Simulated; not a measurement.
# CH4, a composed functional: a self-consistent calculation at fixed positions

Program: an electronic-structure code (development build), plane waves with its own PAW datasets. The system is an isolated atom, molecule or cluster in a periodic box.

## Input

Lengths are in Å, energies in eV and positions fractional. Keys for the starting density, mixing and convergence are left out.

```yaml
crystal:
  lattice:
    - [9.836907, 0.0, 0.0]
    - [0.0, 9.718013, 0.0]
    - [0.0, 0.0, 9.853436]
  atoms:
    - { symbol: C, position: [0.501374648, 0.528715389, 0.52695026] }
    - { symbol: H, position: [0.582765193, 0.570498165, 0.563876787] }
    - { symbol: H, position: [0.49724448, 0.54985942, 0.416534918] }
    - { symbol: H, position: [0.417234807, 0.577660574, 0.583465082] }
    - { symbol: H, position: [0.488527804, 0.422339426, 0.555202081] }
kpoints:
  mp_grid: { grid: [1, 1, 1], shift: [0.0, 0.0, 0.0] }
magnetization:
  spin_polarized: false
scf:
  occupations: { method: fixed }
  lower_state_search: "off"
hamiltonian:
  pseudopotentials: { kind: paw }
  xc: { exchange: { rpw86: 0.37, rpbe: 0.63 }, correlation: pbesol }
basis:
  ecutwfc: 420
```

## Result

- Free energy: -319.4819 eV per cell, -63.8964 eV per atom (its zero depends on the PAW datasets)
- Valence electrons: 8
- k-points at the start of the run: 1
- Spin: not polarised

Electrons near each atom are the smooth valence density's integral over a sphere (radii in Å: C 1.06, H 0.66). The spheres may overlap, only waves up to 11 Å⁻¹ are summed, and the values aren't ionic charges.

| Atom | Electrons |
|---|---|
| C 1 | 4.72 |
| H 2 | 1.05 |
| H 3 | 0.85 |
| H 4 | 0.86 |
| H 5 | 0.89 |

Long-wave Fourier components of the smooth valence density, as its integral over the cell times exp(-iG·r), in electrons:

| h k l | d, Å | Re | Im |
|---|---|---|---|
| 0 0 1 | 9.853 | -7.22 | 1.33 |
| 1 0 0 | 9.837 | -7.39 | -0.06 |
| 0 1 0 | 9.718 | -7.22 | 1.38 |
| 1 0 1 | 6.962 | 6.74 | -1.15 |
| 1 0 -1 | 6.962 | 6.64 | 1.20 |
| 0 1 1 | 6.919 | 6.33 | -2.39 |
| 0 1 -1 | 6.919 | 6.73 | -0.05 |
| 1 1 0 | 6.913 | 6.69 | -1.19 |
| 1 -1 0 | 6.913 | 6.69 | 1.26 |
| 1 1 1 | 5.659 | -5.94 | 2.12 |
| 1 1 -1 | 5.659 | -6.16 | 0.02 |
| 1 -1 1 | 5.659 | -6.26 | -0.07 |
| 1 -1 -1 | 5.659 | -5.88 | -2.11 |
| 0 0 2 | 4.927 | 5.27 | -2.23 |

This state isn't known to be the ground state.
